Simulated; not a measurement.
# Pb4F8, PBE: a self-consistent calculation at fixed positions

Program: an electronic-structure code (development build), plane waves with its own PAW datasets. The cell is a slab in vacuum. It was generated, and needn't be a real material.

## Input

Lengths are in Å, energies in eV and positions fractional. Keys for the starting density, mixing and convergence are left out.

```yaml
crystal:
  lattice:
    - [7.830268, 0.0, 0.0]
    - [-0.105426, -4.051055, 0.0]
    - [0.0, 0.0, 16.713404]
  atoms:
    - { symbol: Pb, position: [0.070191, 0.177576, 0.247117] }
    - { symbol: Pb, position: [0.90404, 0.680429, 0.042963] }
    - { symbol: Pb, position: [0.579497, 0.723237, 0.254771] }
    - { symbol: Pb, position: [0.395824, 0.210805, 0.060152] }
    - { symbol: F, position: [0.08086, 0.211509, 0.109963] }
    - { symbol: F, position: [0.903612, 0.75563, 0.211457] }
    - { symbol: F, position: [0.594669, 0.718077, 0.029412] }
    - { symbol: F, position: [0.385263, 0.156288, 0.298292] }
    - { symbol: F, position: [0.80255, 0.108446, 0.344246] }
    - { symbol: F, position: [0.139004, 0.655262, 0.355477] }
    - { symbol: F, position: [0.301372, 0.70692, 0.161438] }
    - { symbol: F, position: [0.682304, 0.270437, 0.127469] }
kpoints:
  mp_grid: { grid: [3, 5, 1], shift: [0.5, 0.0, 0.0] }
magnetization:
  spin_polarized: false
scf:
  occupations: { method: fermi_dirac }
  lower_state_search: "off"
hamiltonian:
  pseudopotentials: { kind: paw }
  xc: pbe
basis:
  ecutwfc: 420
```

## Result

- Free energy: -54092.2525 eV per cell, -4507.6877 eV per atom (its zero depends on the PAW datasets)
- Energy extrapolated to zero smearing: -54092.1698 eV per cell
- Valence electrons: 112
- k-points at the start of the run: 8
- Spin: not polarised

Electrons near each atom are the smooth valence density's integral over a sphere (radii in Å: Pb 1.40, F 0.96). The spheres may overlap, only waves up to 11 Å⁻¹ are summed, and the values aren't ionic charges.

| Atom | Electrons |
|---|---|
| Pb 1 | 11.76 |
| Pb 2 | 11.67 |
| Pb 3 | 11.63 |
| Pb 4 | 11.67 |
| F 5 | 6.66 |
| F 6 | 6.67 |
| F 7 | 6.64 |
| F 8 | 6.61 |
| F 9 | 6.56 |
| F 10 | 6.51 |
| F 11 | 6.61 |
| F 12 | 6.61 |

Long-wave Fourier components of the smooth valence density, as its integral over the cell times exp(-iG·r), in electrons:

| h k l | d, Å | Re | Im |
|---|---|---|---|
| 0 0 1 | 16.713 | 37.3 | -77.3 |
| 0 0 2 | 8.357 | -16.6 | -23.1 |
| 1 0 0 | 7.828 | 3.22 | 1.01 |
| 1 0 1 | 7.089 | -6.06 | -0.72 |
| 1 0 -1 | 7.089 | -2.00 | 7.86 |
| 1 0 2 | 5.713 | -4.44 | 6.70 |
| 1 0 -2 | 5.713 | -4.53 | 2.47 |
| 0 0 3 | 5.571 | 17.1 | -5.64 |
| 1 0 3 | 4.539 | -3.94 | 4.21 |
| 1 0 -3 | 4.539 | -3.31 | 3.81 |
| 0 0 4 | 4.178 | 8.85 | -27.7 |
| 0 1 0 | 4.051 | 3.71 | 2.24 |
| 0 1 1 | 3.937 | -5.09 | -4.20 |
| 0 1 -1 | 3.937 | -4.03 | 7.35 |

This state isn't known to be the ground state.
